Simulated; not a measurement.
# Ni3Al3Tb3, PBE: a self-consistent calculation at fixed positions

Program: an electronic-structure code (development build), plane waves with its own PAW datasets. The cell is disordered. It was generated, and needn't be a real material.

## Input

Lengths are in Å, energies in eV and positions fractional. Keys for the starting density, mixing and convergence are left out.

```yaml
crystal:
  lattice:
    - [5.400372, -0.483097, 0.748296]
    - [-0.320615, 5.636399, -0.830533]
    - [0.530148, 0.732184, 5.816021]
  atoms:
    - { symbol: Ni, position: [0.469937, 0.490338, 0.116169] }
    - { symbol: Al, position: [0.776248, 0.788402, 0.46494] }
    - { symbol: Al, position: [0.119151, 0.898142, 0.640394] }
    - { symbol: Al, position: [0.800133, 0.315186, 0.531398] }
    - { symbol: Ni, position: [0.496279, 0.018929, 0.352822] }
    - { symbol: Ni, position: [0.961501, 0.687254, 0.079423] }
    - { symbol: Tb, position: [0.000853, 0.19813, 0.07286] }
    - { symbol: Tb, position: [0.327226, 0.472831, 0.60703] }
    - { symbol: Tb, position: [0.512078, 0.974754, 0.872827] }
kpoints:
  mp_grid: { grid: [4, 3, 3], shift: [0.5, 0.0, 0.5] }
magnetization:
  spin_polarized: false
scf:
  occupations: { method: fermi_dirac }
  lower_state_search: "off"
hamiltonian:
  pseudopotentials: { kind: paw }
  xc: pbe
basis:
  ecutwfc: 420
```

## Result

- Free energy: -48946.7477 eV per cell, -5438.5275 eV per atom (its zero depends on the PAW datasets)
- Energy extrapolated to zero smearing: -48945.5411 eV per cell
- Valence electrons: 120
- k-points at the start of the run: 18
- Spin: not polarised

Electrons near each atom are the smooth valence density's integral over a sphere (radii in Å: Ni 1.38, Al 1.40, Tb 1.40). The spheres may overlap, only waves up to 11 Å⁻¹ are summed, and the values aren't ionic charges.

| Atom | Electrons |
|---|---|
| Ni 1 | 17.26 |
| Al 2 | 2.42 |
| Al 3 | 2.31 |
| Al 4 | 2.13 |
| Ni 5 | 17.62 |
| Ni 6 | 17.40 |
| Tb 7 | 16.98 |
| Tb 8 | 17.02 |
| Tb 9 | 17.05 |

Long-wave Fourier components of the smooth valence density, as its integral over the cell times exp(-iG·r), in electrons:

| h k l | d, Å | Re | Im |
|---|---|---|---|
| 0 0 1 | 5.751 | 24.9 | -16.2 |
| 0 1 0 | 5.630 | 0.02 | -1.84 |
| 1 0 0 | 5.278 | -21.7 | -10.1 |
| 1 0 1 | 4.377 | 25.9 | 5.17 |
| 1 -1 0 | 4.202 | -2.59 | 11.3 |
| 0 1 1 | 4.041 | -3.04 | 4.59 |
| 0 1 -1 | 4.005 | -0.29 | 2.89 |
| 1 -1 1 | 3.689 | -3.60 | -7.79 |
| 1 1 0 | 3.575 | -13.2 | 15.5 |
| 1 0 -1 | 3.534 | 10.7 | 13.4 |
| 1 1 1 | 3.262 | 0.37 | -9.64 |
| 1 -1 -1 | 3.158 | 15.6 | -1.60 |
| 0 0 2 | 2.875 | 14.7 | -20.7 |
| 1 1 -1 | 2.851 | 5.27 | -6.04 |

This state isn't known to be the ground state.
